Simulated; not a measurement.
# Ir4B4Y2, PBE: a self-consistent calculation at fixed positions

Program: an electronic-structure code (development build), plane waves with its own PAW datasets. The cell is strained, with displaced atoms. It was generated, and needn't be a real material.

## Input

Lengths are in Å, energies in eV and positions fractional. Keys for the starting density, mixing and convergence are left out.

```yaml
crystal:
  lattice:
    - [0.074376, 4.578001, 2.884899]
    - [-0.039756, -4.563288, 2.861241]
    - [5.416296, 0.05949, -2.840467]
  atoms:
    - { symbol: Ir, position: [0.736835, 0.475993, 0.976817] }
    - { symbol: Ir, position: [0.00037, 0.729444, 0.49615] }
    - { symbol: Ir, position: [0.28221, 0.540476, 0.017408] }
    - { symbol: Ir, position: [0.003273, 0.243744, 0.505266] }
    - { symbol: B, position: [0.701755, 0.823979, 0.262968] }
    - { symbol: B, position: [0.014358, 0.447335, 0.239877] }
    - { symbol: B, position: [0.303081, 0.235902, 0.758037] }
    - { symbol: B, position: [0.964565, 0.543847, 0.741471] }
    - { symbol: "Y", position: [0.374712, 0.117179, 0.233452] }
    - { symbol: "Y", position: [0.62151, 0.88095, 0.757507] }
kpoints:
  mp_grid: { grid: [4, 4, 4], shift: [0.0, 0.0, 0.5] }
magnetization:
  spin_polarized: false
scf:
  occupations: { method: cold, width: 0.0306 }
  lower_state_search: "off"
hamiltonian:
  pseudopotentials: { kind: paw }
  xc: pbe
basis:
  ecutwfc: 420
```

## Result

- Free energy: -56068.0403 eV per cell, -5606.8040 eV per atom (its zero depends on the PAW datasets)
- Energy extrapolated to zero smearing: -56068.0396 eV per cell
- Valence electrons: 102
- k-points at the start of the run: 32
- Spin: not polarised

Electrons near each atom are the smooth valence density's integral over a sphere (radii in Å: Ir 1.40, B 1.15, Y 1.40). The spheres may overlap, only waves up to 11 Å⁻¹ are summed, and the values aren't ionic charges.

| Atom | Electrons |
|---|---|
| Ir 1 | 16.58 |
| Ir 2 | 16.59 |
| Ir 3 | 16.63 |
| Ir 4 | 16.74 |
| B 5 | 3.31 |
| B 6 | 3.44 |
| B 7 | 3.44 |
| B 8 | 3.48 |
| Y 9 | 8.88 |
| Y 10 | 8.89 |

Long-wave Fourier components of the smooth valence density, as its integral over the cell times exp(-iG·r), in electrons:

| h k l | d, Å | Re | Im |
|---|---|---|---|
| 0 0 1 | 5.432 | 1.01 | 0.70 |
| 1 -1 0 | 4.570 | -3.78 | 0.54 |
| 1 0 0 | 4.487 | 14.8 | 0.10 |
| 0 1 -1 | 4.436 | -17.7 | 2.07 |
| 0 1 0 | 4.426 | -18.8 | 0.98 |
| 1 0 -1 | 4.410 | -20.4 | -0.13 |
| 1 -1 1 | 3.540 | -7.21 | -0.10 |
| 1 -1 -1 | 3.455 | 5.73 | -0.69 |
| 1 0 1 | 2.940 | -30.4 | -0.06 |
| 0 1 -2 | 2.907 | -23.4 | 1.87 |
| 0 1 1 | 2.898 | -21.3 | -0.21 |
| 1 0 -2 | 2.875 | 27.6 | -0.38 |
| 1 1 -1 | 2.873 | 4.72 | -0.51 |
| 0 0 2 | 2.716 | 21.2 | 0.00 |

This state isn't known to be the ground state.
